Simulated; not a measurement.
# PdI2V2Br4, PBE with spin-orbit coupling: a self-consistent calculation at fixed positions

Program: an electronic-structure code (development build), plane waves with its own PAW datasets. The cell is a known structure type with other elements put in, at an estimated volume. It was generated, and needn't be a real material.

## Input

Lengths are in Å, energies in eV and positions fractional. Keys for the starting density, mixing and convergence are left out.

```yaml
crystal:
  lattice:
    - [-3.892513, 3.892513, 4.165644]
    - [3.892513, -3.892513, 4.165644]
    - [3.892513, 3.892513, -4.165644]
  atoms:
    - { symbol: Pd, position: [0.0, 0.0, 0.0] }
    - { symbol: I, position: [0.34815, 0.34815, 0.0] }
    - { symbol: I, position: [0.65185, 0.65185, 0.0] }
    - { symbol: V, position: [0.75, 0.25, 0.5] }
    - { symbol: V, position: [0.25, 0.75, 0.5] }
    - { symbol: Br, position: [0.20356, 0.20356, 0.40712] }
    - { symbol: Br, position: [0.20356, 0.79644, 0.0] }
    - { symbol: Br, position: [0.79644, 0.79644, 0.59288] }
    - { symbol: Br, position: [0.79644, 0.20356, 0.0] }
kpoints:
  mp_grid: { grid: [3, 3, 3], shift: [0.0, 0.0, 0.0] }
magnetization:
  noncollinear: true
  spin_orbit: true
scf:
  occupations: { method: fermi_dirac }
hamiltonian:
  pseudopotentials: { kind: paw_fr }
  xc: pbe
basis:
  ecutwfc: 420
```

## Result

- Free energy: -38956.6503 eV per cell, -4328.5167 eV per atom (its zero depends on the PAW datasets)
- Energy extrapolated to zero smearing: -38956.1760 eV per cell
- Valence electrons: 106
- k-points at the start of the run: 6
- Spin: spinor wavefunctions, with every site's spin moment under 0.01 μB

Electrons near each atom are the smooth valence density's integral over a sphere (radii in Å: Pd 1.40, I 1.40, V 1.40, Br 1.40). The spheres may overlap, only waves up to 11 Å⁻¹ are summed, and the values aren't ionic charges.

| Atom | Electrons |
|---|---|
| Pd 1 | 18.09 |
| I 2 | 15.19 |
| I 3 | 15.19 |
| V 4 | 11.41 |
| V 5 | 11.41 |
| Br 6 | 6.23 |
| Br 7 | 6.23 |
| Br 8 | 6.23 |
| Br 9 | 6.23 |

Long-wave Fourier components of the smooth valence density, as its integral over the cell times exp(-iG·r), in electrons:

| h k l | d, Å | Re | Im |
|---|---|---|---|
| 0 1 0 | 5.688 | 5.33 | 0.00 |
| 0 1 -1 | 5.688 | 5.33 | 0.00 |
| 1 0 0 | 5.688 | 5.33 | 0.00 |
| 1 0 -1 | 5.688 | 5.33 | 0.00 |
| 1 -1 0 | 5.505 | 23.9 | 0.00 |
| 0 0 1 | 5.505 | 23.9 | 0.00 |
| 1 1 -1 | 4.166 | 3.40 | 0.00 |
| 1 -1 1 | 3.893 | 43.4 | 0.00 |
| 1 -1 -1 | 3.893 | 43.4 | 0.00 |
| 0 2 -1 | 3.322 | 23.8 | 0.00 |
| 1 1 0 | 3.322 | 23.8 | 0.00 |
| 1 1 -2 | 3.322 | 23.8 | 0.00 |
| 2 0 -1 | 3.322 | 23.8 | 0.00 |
| 2 -1 0 | 3.212 | -3.21 | 0.00 |

A later search on this cell and these settings reached a state 435 meV per atom lower, so the state above isn't the ground state.
